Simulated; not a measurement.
# OHBr, revPBE: a self-consistent calculation at fixed positions

Program: an electronic-structure code (development build), plane waves with its own PAW datasets. The system is an isolated atom, molecule or cluster in a periodic box.

## Input

Lengths are in Å, energies in eV and positions fractional. Keys for the starting density, mixing and convergence are left out.

```yaml
crystal:
  lattice:
    - [11.295257, 0.0, 0.0]
    - [0.0, 10.843864, 0.0]
    - [0.0, 0.0, 10.126296]
  atoms:
    - { symbol: O, position: [0.500996644, 0.440944306, 0.439768713], spin: 0.5 }
    - { symbol: H, position: [0.421766923, 0.457917715, 0.45807445], spin: 0.0 }
    - { symbol: Br, position: [0.578233077, 0.559055694, 0.560231287], spin: 0.5 }
kpoints:
  mp_grid: { grid: [1, 1, 1], shift: [0.0, 0.0, 0.0] }
magnetization:
  spin_polarized: true
scf:
  occupations: { method: fermi_dirac, width: 0.0802 }
hamiltonian:
  pseudopotentials: { kind: paw }
  xc: revpbe
basis:
  ecutwfc: 420
total_charge: -1
```

## Result

- Free energy: -3373.2610 eV per cell, -1124.4203 eV per atom (its zero depends on the PAW datasets)
- Energy extrapolated to zero smearing: -3373.2317 eV per cell
- Valence electrons: 15
- k-points at the start of the run: 1
- Spin: collinear
- Total spin moment of the cell: about 0.8 μB

Electrons near each atom are the smooth valence density's integral over a sphere (radii in Å: O 0.95, H 0.66, Br 1.40). The spheres may overlap, only waves up to 11 Å⁻¹ are summed, and the values aren't ionic charges. The spin moments are the program's own, from other spheres that don't overlap.

| Atom | Electrons | Spin moment, μB |
|---|---|---|
| O 1 | 5.79 | 0.12 |
| H 2 | 1.17 | 0.00 |
| Br 3 | 6.14 | 0.16 |

Long-wave Fourier components of the smooth valence density, as its integral over the cell times exp(-iG·r), in electrons:

| h k l | d, Å | Re | Im |
|---|---|---|---|
| 1 0 0 | 11.295 | -13.1 | 2.97 |
| 0 1 0 | 10.844 | -13.0 | 0.05 |
| 0 0 1 | 10.126 | -12.9 | 0.04 |
| 1 1 0 | 7.822 | 10.4 | -2.21 |
| 1 -1 0 | 7.822 | 12.8 | -2.86 |
| 1 0 1 | 7.540 | 10.2 | -2.15 |
| 1 0 -1 | 7.540 | 12.7 | -2.84 |
| 0 1 1 | 7.401 | 9.55 | 0.17 |
| 0 1 -1 | 7.401 | 13.1 | 0.00 |
| 1 1 1 | 6.191 | -6.41 | 0.96 |
| 1 1 -1 | 6.191 | -11.7 | 2.49 |
| 1 -1 1 | 6.191 | -11.7 | 2.48 |
| 1 -1 -1 | 6.191 | -10.6 | 2.56 |
| 2 0 0 | 5.648 | 9.31 | -4.15 |

This state isn't known to be the ground state.
